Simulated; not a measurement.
# TlS2Cr, a composed functional: a self-consistent calculation at fixed positions

Program: an electronic-structure code (development build), plane waves with its own PAW datasets. The cell is strained, with displaced atoms. It was generated, and needn't be a real material.

## Input

Lengths are in Å, energies in eV and positions fractional. Keys for the starting density, mixing and convergence are left out.

```yaml
crystal:
  lattice:
    - [3.460028, 0.021045, -0.023213]
    - [-1.711789, 3.006858, 0.017112]
    - [-1.771878, 1.008397, 7.184196]
  atoms:
    - { symbol: Tl, position: [0.145057, 0.83905, 0.491934], spin: 0.0 }
    - { symbol: S, position: [0.40618, 0.726942, 0.148295], spin: 0.0 }
    - { symbol: Cr, position: [0.973188, 0.996803, 0.980488], spin: 3.0 }
    - { symbol: S, position: [0.680915, 0.462562, 0.857186], spin: 0.0 }
kpoints:
  mp_grid: { grid: [4, 4, 2], shift: [0, 0, 0] }
magnetization:
  spin_polarized: true
scf:
  occupations: { method: fermi_dirac }
hamiltonian:
  pseudopotentials: { kind: paw }
  xc:
    exchange: pbe
    correlation: pbe
    exx: { coeff: 0.474, omega: 0.222 }
basis:
  ecutwfc: 420
```

## Result

The hybrid ran on the mesh above. Its free energy and density were then corrected to a 6×6×3 mesh, by adding the change that a PBE run showed between the two meshes.

- Free energy: -16634.2708 eV per cell, -4158.5677 eV per atom (its zero depends on the PAW datasets)
- Valence electrons: 39
- k-points at the start of the run: 20
- Spin: collinear
- Total spin moment of the cell: about 2.9 μB

Electrons near each atom are the smooth valence density's integral over a sphere (radii in Å: Tl 1.40, S 1.32, Cr 1.40). The spheres may overlap, only waves up to 11 Å⁻¹ are summed, and the values aren't ionic charges. The spin moments are the program's own, from other spheres that don't overlap.

| Atom | Electrons | Spin moment, μB |
|---|---|---|
| Tl 1 | 11.17 | 0.00 |
| S 2 | 5.64 | -0.06 |
| Cr 3 | 14.31 | 2.42 |
| S 4 | 5.93 | -0.05 |

Long-wave Fourier components of the smooth valence density, as its integral over the cell times exp(-iG·r), in electrons:

| h k l | d, Å | Re | Im |
|---|---|---|---|
| 0 0 1 | 7.170 | 7.81 | 0.87 |
| 0 0 2 | 3.585 | 16.3 | 3.36 |
| 0 1 0 | 2.986 | 9.99 | 8.08 |
| 1 0 0 | 2.984 | 10.1 | -2.93 |
| 1 -1 -1 | 2.963 | 7.67 | 5.00 |
| 1 0 -1 | 2.913 | 6.39 | 5.69 |
| 0 1 1 | 2.908 | 6.47 | -5.10 |
| 1 -1 0 | 2.867 | 6.18 | -5.07 |
| 0 1 -1 | 2.627 | 1.68 | -3.43 |
| 1 -1 -2 | 2.625 | 2.32 | -7.56 |
| 1 0 1 | 2.620 | 0.36 | 8.19 |
| 1 0 -2 | 2.482 | 14.2 | -6.06 |
| 0 1 2 | 2.475 | 12.8 | 5.28 |
| 1 -1 1 | 2.438 | 11.6 | 8.01 |

This state isn't known to be the ground state.
